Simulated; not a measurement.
# HfSnPd, PBE with spin-orbit coupling: a self-consistent calculation at fixed positions

Program: an electronic-structure code (development build), plane waves with its own PAW datasets. The cell is a known structure type with other elements put in, at an estimated volume. It was generated, and needn't be a real material.

## Input

Lengths are in Å, energies in eV and positions fractional. Keys for the starting density, mixing and convergence are left out.

```yaml
crystal:
  lattice:
    - [0.0, 3.182897, 3.182897]
    - [3.182897, 0.0, 3.182897]
    - [3.182897, 3.182897, 0.0]
  atoms:
    - { symbol: Hf, position: [0.0, 0.0, 0.0] }
    - { symbol: Sn, position: [0.25, 0.25, 0.25] }
    - { symbol: Pd, position: [0.5, 0.5, 0.5] }
kpoints:
  mp_grid: { grid: [5, 5, 5], shift: [0.0, 0.0, 0.0] }
magnetization:
  noncollinear: true
  spin_orbit: true
scf:
  occupations: { method: cold, width: 0.0135 }
hamiltonian:
  pseudopotentials: { kind: paw_fr }
  xc: pbe
basis:
  ecutwfc: 420
```

## Result

- Free energy: -28741.5678 eV per cell, -9580.5226 eV per atom (its zero depends on the PAW datasets)
- Energy extrapolated to zero smearing: -28741.5677 eV per cell
- Valence electrons: 58
- k-points at the start of the run: 10
- Spin: spinor wavefunctions, with every site's spin moment under 0.01 μB

Electrons near each atom are the smooth valence density's integral over a sphere (radii in Å: Hf 1.40, Sn 1.40, Pd 1.40). The spheres may overlap, only waves up to 11 Å⁻¹ are summed, and the values aren't ionic charges.

| Atom | Electrons |
|---|---|
| Hf 1 | 23.91 |
| Sn 2 | 12.73 |
| Pd 3 | 17.33 |

Long-wave Fourier components of the smooth valence density, as its integral over the cell times exp(-iG·r), in electrons:

| h k l | d, Å | Re | Im |
|---|---|---|---|
| 1 1 1 | 3.675 | 6.06 | 9.54 |
| 0 0 1 | 3.675 | 6.06 | -9.54 |
| 0 1 0 | 3.675 | 6.06 | -9.54 |
| 1 0 0 | 3.675 | 6.06 | -9.54 |
| 0 1 1 | 3.183 | 21.5 | 0.00 |
| 1 0 1 | 3.183 | 21.5 | 0.00 |
| 1 1 0 | 3.183 | 21.5 | 0.00 |
| 1 1 2 | 2.251 | 28.5 | 0.00 |
| 1 -1 0 | 2.251 | 28.5 | 0.00 |
| 0 1 -1 | 2.251 | 28.5 | 0.00 |
| 1 0 -1 | 2.251 | 28.5 | 0.00 |
| 1 2 1 | 2.251 | 28.5 | 0.00 |
| 2 1 1 | 2.251 | 28.5 | 0.00 |
| 1 2 2 | 1.919 | 4.69 | -4.83 |

This state isn't known to be the ground state.
